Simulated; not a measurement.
# Eu2O2C2, HSE06: a self-consistent calculation at fixed positions

Program: an electronic-structure code (development build), plane waves with its own PAW datasets. The cell is a known structure type with other elements put in, at an estimated volume. It was generated, and needn't be a real material.

## Input

Lengths are in Å, energies in eV and positions fractional. Keys for the starting density, mixing and convergence are left out.

```yaml
crystal:
  lattice:
    - [3.445284, 0.0, 0.0]
    - [0.0, 3.445284, 0.0]
    - [0.0, 0.0, 7.037194]
  atoms:
    - { symbol: Eu, position: [0.0, 0.5, 0.145] }
    - { symbol: Eu, position: [0.5, 0.0, 0.855] }
    - { symbol: O, position: [0.0, 0.0, 0.0] }
    - { symbol: O, position: [0.5, 0.5, 0.0] }
    - { symbol: C, position: [0.0, 0.5, 0.66] }
    - { symbol: C, position: [0.5, 0.0, 0.34] }
kpoints:
  mp_grid: { grid: [3, 3, 2], shift: [0, 0, 0] }
magnetization:
  spin_polarized: false
scf:
  occupations: { method: fermi_dirac }
hamiltonian:
  pseudopotentials: { kind: paw }
  xc: hse06
basis:
  ecutwfc: 420
```

## Result

The hybrid ran on the mesh above. Its free energy and density were then corrected to a 5×5×3 mesh, by adding the change that a PBE run showed between the two meshes.

- Free energy: -19148.7235 eV per cell, -3191.4539 eV per atom (its zero depends on the PAW datasets)
- Valence electrons: 54
- Spin: not polarised

Electrons near each atom are the smooth valence density's integral over a sphere (radii in Å: Eu 1.40, O 0.95, C 1.06). The spheres may overlap, only waves up to 11 Å⁻¹ are summed, and the values aren't ionic charges.

| Atom | Electrons |
|---|---|
| Eu 1 | 15.66 |
| Eu 2 | 15.66 |
| O 3 | 6.13 |
| O 4 | 6.13 |
| C 5 | 3.07 |
| C 6 | 3.07 |

Long-wave Fourier components of the smooth valence density, as its integral over the cell times exp(-iG·r), in electrons:

| h k l | d, Å | Re | Im |
|---|---|---|---|
| 0 0 1 | 7.037 | 25.8 | 0.00 |
| 0 0 2 | 3.519 | 2.21 | 0.00 |
| 0 1 1 | 3.094 | 0.00 | 11.8 |
| 0 1 -1 | 3.094 | 0.00 | -11.8 |
| 1 0 1 | 3.094 | 0.00 | -11.8 |
| 1 0 -1 | 3.094 | 0.00 | 11.8 |
| 0 1 2 | 2.462 | 0.00 | 18.1 |
| 0 1 -2 | 2.462 | 0.00 | -18.1 |
| 1 0 2 | 2.462 | 0.00 | -18.1 |
| 1 0 -2 | 2.462 | 0.00 | 18.1 |
| 1 1 0 | 2.436 | -10.5 | 0.00 |
| 1 -1 0 | 2.436 | -10.5 | 0.00 |
| 0 0 3 | 2.346 | -2.80 | 0.00 |
| 1 1 1 | 2.302 | -0.04 | -0.04 |

A later search on this cell and these settings reached a lower state, so the state above isn't the ground state.
